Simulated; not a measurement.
# Se4CdO2, a composed functional: a self-consistent calculation at fixed positions

Program: an electronic-structure code (development build), plane waves with its own PAW datasets. The cell is a known structure type with other elements put in, at an estimated volume. It was generated, and needn't be a real material.

## Input

Lengths are in Å, energies in eV and positions fractional. Keys for the starting density, mixing and convergence are left out.

```yaml
crystal:
  lattice:
    - [0.0, 5.654064, 0.0]
    - [5.654064, 0.0, 0.0]
    - [2.827032, 2.827032, -5.243525]
  atoms:
    - { symbol: Se, position: [0.37, 0.38, 0.74] }
    - { symbol: Se, position: [0.62, 0.11, 0.26] }
    - { symbol: Se, position: [0.89, 0.88, 0.74] }
    - { symbol: Se, position: [0.12, 0.63, 0.26] }
    - { symbol: Cd, position: [0.5, 0.5, 0.0] }
    - { symbol: O, position: [0.75, 0.25, 0.5] }
    - { symbol: O, position: [0.0, 0.0, 0.0] }
kpoints:
  mp_grid: { grid: [4, 4, 4], shift: [0.0, 0.0, 0.5] }
magnetization:
  spin_polarized: false
scf:
  occupations: { method: cold, width: 0.0405 }
  lower_state_search: "off"
hamiltonian:
  pseudopotentials: { kind: paw }
  xc: { exchange: r2scan, correlation: pbe }
basis:
  ecutwfc: 500
```

## Result

- Free energy: -31304.1643 eV per cell, -4472.0235 eV per atom (its zero depends on the PAW datasets)
- Energy extrapolated to zero smearing: -31304.1642 eV per cell
- Valence electrons: 96
- k-points at the start of the run: 12
- Spin: not polarised

Electrons near each atom are the smooth valence density's integral over a sphere (radii in Å: Se 1.40, Cd 1.40, O 0.95). The spheres may overlap, only waves up to 11 Å⁻¹ are summed, and the values aren't ionic charges.

| Atom | Electrons |
|---|---|
| Se 1 | 14.68 |
| Se 2 | 14.68 |
| Se 3 | 14.68 |
| Se 4 | 14.68 |
| Cd 5 | 19.06 |
| O 6 | 5.29 |
| O 7 | 5.30 |

Long-wave Fourier components of the smooth valence density, as its integral over the cell times exp(-iG·r), in electrons:

| h k l | d, Å | Re | Im |
|---|---|---|---|
| 0 0 1 | 5.244 | 13.7 | 0.00 |
| 0 1 0 | 4.977 | -10.4 | -4.05 |
| 0 1 1 | 4.977 | -10.4 | 4.05 |
| 1 0 0 | 4.977 | -10.4 | 4.05 |
| 1 0 1 | 4.977 | -10.4 | -4.05 |
| 1 1 1 | 3.998 | 15.6 | 0.00 |
| 1 -1 0 | 3.998 | 15.6 | 0.00 |
| 1 1 0 | 3.179 | 23.0 | 44.5 |
| 1 1 2 | 3.179 | 23.0 | -44.5 |
| 1 -1 1 | 3.179 | 23.0 | 44.5 |
| 1 -1 -1 | 3.179 | 23.0 | -44.5 |
| 0 1 2 | 2.973 | -10.2 | -4.98 |
| 0 1 -1 | 2.973 | -10.2 | 4.98 |
| 1 0 2 | 2.973 | -10.2 | 4.98 |

This state isn't known to be the ground state.
